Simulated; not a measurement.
# Au2Ni4, PBE: a self-consistent calculation at fixed positions

Program: an electronic-structure code (development build), plane waves with its own PAW datasets. The cell is a known structure type with other elements put in, at an estimated volume. It was generated, and needn't be a real material.

## Input

Lengths are in Å, energies in eV and positions fractional. Keys for the starting density, mixing and convergence are left out.

```yaml
crystal:
  lattice:
    - [0.0, 3.344856, 3.344856]
    - [3.344856, 0.0, 3.344856]
    - [3.344856, 3.344856, 0.0]
  atoms:
    - { symbol: Au, position: [0.0, 0.0, 0.0] }
    - { symbol: Au, position: [0.25, 0.25, 0.25] }
    - { symbol: Ni, position: [0.625, 0.625, 0.625] }
    - { symbol: Ni, position: [0.125, 0.625, 0.625] }
    - { symbol: Ni, position: [0.625, 0.625, 0.125] }
    - { symbol: Ni, position: [0.625, 0.125, 0.625] }
kpoints:
  mp_grid: { grid: [5, 5, 5], shift: [0.0, 0.0, 0.0] }
magnetization:
  spin_polarized: false
scf:
  occupations: { method: fermi_dirac }
  lower_state_search: "off"
hamiltonian:
  pseudopotentials: { kind: paw }
  xc: pbe
basis:
  ecutwfc: 420
```

## Result

- Free energy: -49656.8795 eV per cell, -8276.1466 eV per atom (its zero depends on the PAW datasets)
- Energy extrapolated to zero smearing: -49656.7578 eV per cell
- Valence electrons: 110
- k-points at the start of the run: 10
- Spin: not polarised

Electrons near each atom are the smooth valence density's integral over a sphere (radii in Å: Au 1.40, Ni 1.38). The spheres may overlap, only waves up to 11 Å⁻¹ are summed, and the values aren't ionic charges.

| Atom | Electrons |
|---|---|
| Au 1 | 17.90 |
| Au 2 | 17.90 |
| Ni 3 | 17.88 |
| Ni 4 | 17.88 |
| Ni 5 | 17.88 |
| Ni 6 | 17.88 |

Long-wave Fourier components of the smooth valence density, as its integral over the cell times exp(-iG·r), in electrons:

| h k l | d, Å | Re | Im |
|---|---|---|---|
| 0 0 1 | 3.862 | -7.28 | 7.28 |
| 0 1 0 | 3.862 | -7.28 | 7.28 |
| 1 0 0 | 3.862 | -7.28 | 7.28 |
| 1 1 1 | 3.862 | -7.28 | -7.28 |
| 0 1 -1 | 2.365 | 18.1 | 0.00 |
| 1 0 -1 | 2.365 | 18.1 | 0.00 |
| 1 1 2 | 2.365 | 18.1 | 0.00 |
| 1 2 1 | 2.365 | 18.1 | 0.00 |
| 1 -1 0 | 2.365 | 18.1 | 0.00 |
| 2 1 1 | 2.365 | 18.1 | 0.00 |
| 0 1 2 | 2.017 | 22.0 | 22.0 |
| 0 2 1 | 2.017 | 22.0 | 22.0 |
| 1 0 2 | 2.017 | 22.0 | 22.0 |
| 1 1 -1 | 2.017 | 22.0 | -22.0 |

This state isn't known to be the ground state.
